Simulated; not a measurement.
# As4SSe5, a composed functional: a self-consistent calculation at fixed positions

Program: an electronic-structure code (development build), plane waves with its own PAW datasets. The cell is a crystal's, with a point defect. It was generated, and needn't be a real material.

## Input

Lengths are in Å, energies in eV and positions fractional. Keys for the starting density, mixing and convergence are left out.

```yaml
crystal:
  lattice:
    - [-0.050394, 3.639647, 0.140052]
    - [6.893756, -1.910142, 0.027365]
    - [0.698582, -0.3592, -9.006331]
  atoms:
    - { symbol: As, position: [0.180761, 0.390642, 0.858244] }
    - { symbol: As, position: [0.83522, 0.589053, 0.149628] }
    - { symbol: As, position: [0.642189, 0.237839, 0.551589] }
    - { symbol: As, position: [0.35407, 0.772631, 0.443024] }
    - { symbol: S, position: [0.000784, 0.049775, 0.72753] }
    - { symbol: Se, position: [0.965257, 0.927999, 0.272964] }
    - { symbol: Se, position: [0.776645, 0.565712, 0.651695] }
    - { symbol: Se, position: [0.213884, 0.422587, 0.3262] }
    - { symbol: Se, position: [0.358531, 0.740311, 0.979986] }
    - { symbol: Se, position: [0.625273, 0.255262, 0.033602] }
kpoints:
  mp_grid: { grid: [5, 3, 2], shift: [0.5, 0.5, 0.5] }
magnetization:
  spin_polarized: false
scf:
  occupations: { method: fermi_dirac }
  lower_state_search: "off"
hamiltonian:
  pseudopotentials: { kind: paw }
  xc:
    exchange: { pbe: { weight: 1.0, kappa: 1.126, mu: 0.1046 } }
    correlation: pbe
basis:
  ecutwfc: 420
```

## Result

- Free energy: -47109.2066 eV per cell, -4710.9207 eV per atom (its zero depends on the PAW datasets)
- Energy extrapolated to zero smearing: -47109.1852 eV per cell
- Valence electrons: 146
- k-points at the start of the run: 15
- Spin: not polarised

Electrons near each atom are the smooth valence density's integral over a sphere (radii in Å: As 1.40, S 1.32, Se 1.40). The spheres may overlap, only waves up to 11 Å⁻¹ are summed, and the values aren't ionic charges.

| Atom | Electrons |
|---|---|
| As 1 | 13.83 |
| As 2 | 14.05 |
| As 3 | 13.69 |
| As 4 | 13.77 |
| S 5 | 5.04 |
| Se 6 | 14.92 |
| Se 7 | 14.91 |
| Se 8 | 14.94 |
| Se 9 | 14.94 |
| Se 10 | 14.96 |

Long-wave Fourier components of the smooth valence density, as its integral over the cell times exp(-iG·r), in electrons:

| h k l | d, Å | Re | Im |
|---|---|---|---|
| 0 0 1 | 8.995 | 1.77 | -12.9 |
| 0 1 0 | 6.854 | -28.8 | 2.38 |
| 0 1 1 | 5.622 | 6.96 | -8.37 |
| 0 1 -1 | 5.296 | -18.7 | 5.16 |
| 0 0 2 | 4.497 | 8.89 | -0.24 |
| 0 1 2 | 3.872 | -0.26 | 2.51 |
| 0 1 -2 | 3.658 | 3.67 | -7.59 |
| 1 -1 0 | 3.528 | -11.8 | -3.60 |
| 1 0 0 | 3.491 | 0.24 | 1.19 |
| 0 2 0 | 3.427 | -13.1 | 9.99 |
| 1 -1 -1 | 3.392 | -2.33 | 7.90 |
| 1 0 -1 | 3.321 | 3.34 | 5.58 |
| 0 2 1 | 3.271 | 4.08 | -6.40 |
| 1 0 1 | 3.192 | -5.63 | -11.9 |

This state isn't known to be the ground state.
